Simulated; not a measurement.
# O4F4Sb4, r2SCAN: a self-consistent calculation at fixed positions

Program: an electronic-structure code (development build), plane waves with its own PAW datasets. The cell is disordered. It was generated, and needn't be a real material.

## Input

Lengths are in Å, energies in eV and positions fractional. Keys for the starting density, mixing and convergence are left out.

```yaml
crystal:
  lattice:
    - [5.750719, 0.551683, -0.182275]
    - [0.159679, 5.420492, 0.908256]
    - [-0.807887, 1.165219, 7.107634]
  atoms:
    - { symbol: O, position: [0.374769, 0.052599, 0.915493] }
    - { symbol: O, position: [0.873261, 0.62124, 0.536699] }
    - { symbol: O, position: [0.215973, 0.564754, 0.873488] }
    - { symbol: O, position: [0.003943, 0.86461, 0.280189] }
    - { symbol: F, position: [0.573891, 0.742612, 0.202428] }
    - { symbol: F, position: [0.314532, 0.003946, 0.634369] }
    - { symbol: F, position: [0.109212, 0.831511, 0.016953] }
    - { symbol: F, position: [0.745269, 0.999648, 0.017493] }
    - { symbol: Sb, position: [0.850866, 0.078434, 0.65403] }
    - { symbol: Sb, position: [0.424698, 0.185232, 0.268361] }
    - { symbol: Sb, position: [0.40434, 0.569742, 0.541169] }
    - { symbol: Sb, position: [0.783426, 0.493615, 0.986472] }
kpoints:
  mp_grid: { grid: [3, 4, 3], shift: [0.0, 0.5, 0.0] }
magnetization:
  spin_polarized: false
scf:
  occupations: { method: fermi_dirac, width: 0.1069 }
  lower_state_search: "off"
hamiltonian:
  pseudopotentials: { kind: paw }
  xc: r2scan
basis:
  ecutwfc: 500
```

## Result

- Free energy: -31482.8592 eV per cell, -2623.5716 eV per atom (its zero depends on the PAW datasets)
- Energy extrapolated to zero smearing: -31482.6561 eV per cell
- Valence electrons: 112
- k-points at the start of the run: 18
- Spin: not polarised

Electrons near each atom are the smooth valence density's integral over a sphere (radii in Å: O 0.95, F 0.96, Sb 1.40). The spheres may overlap, only waves up to 11 Å⁻¹ are summed, and the values aren't ionic charges.

| Atom | Electrons |
|---|---|
| O 1 | 5.18 |
| O 2 | 5.28 |
| O 3 | 5.27 |
| O 4 | 5.20 |
| F 5 | 6.60 |
| F 6 | 6.60 |
| F 7 | 6.52 |
| F 8 | 6.56 |
| Sb 9 | 12.53 |
| Sb 10 | 12.61 |
| Sb 11 | 12.57 |
| Sb 12 | 12.51 |

Long-wave Fourier components of the smooth valence density, as the integral over the cell of the density times exp(-iG·r), in electrons:

| h k l | d, Å | Re | Im |
|---|---|---|---|
| 0 0 1 | 6.768 | 4.59 | 1.97 |
| 1 0 0 | 5.652 | -8.26 | 3.10 |
| 0 1 0 | 5.140 | 8.01 | 8.29 |
| 0 1 1 | 4.982 | 3.39 | 1.11 |
| 1 0 -1 | 4.766 | 6.57 | -2.05 |
| 1 1 0 | 4.167 | 5.41 | 6.15 |
| 1 0 1 | 4.009 | 6.33 | 18.6 |
| 1 1 1 | 3.803 | -4.24 | 7.96 |
| 1 -1 -1 | 3.675 | 2.10 | -3.64 |
| 0 1 -1 | 3.557 | -0.50 | 3.23 |
| 1 -1 0 | 3.520 | 2.18 | -10.3 |
| 0 1 2 | 3.402 | -15.6 | 2.65 |
| 0 0 2 | 3.384 | 12.7 | -12.8 |
| 1 1 -1 | 3.339 | -11.4 | -13.7 |

This state isn't known to be the ground state.
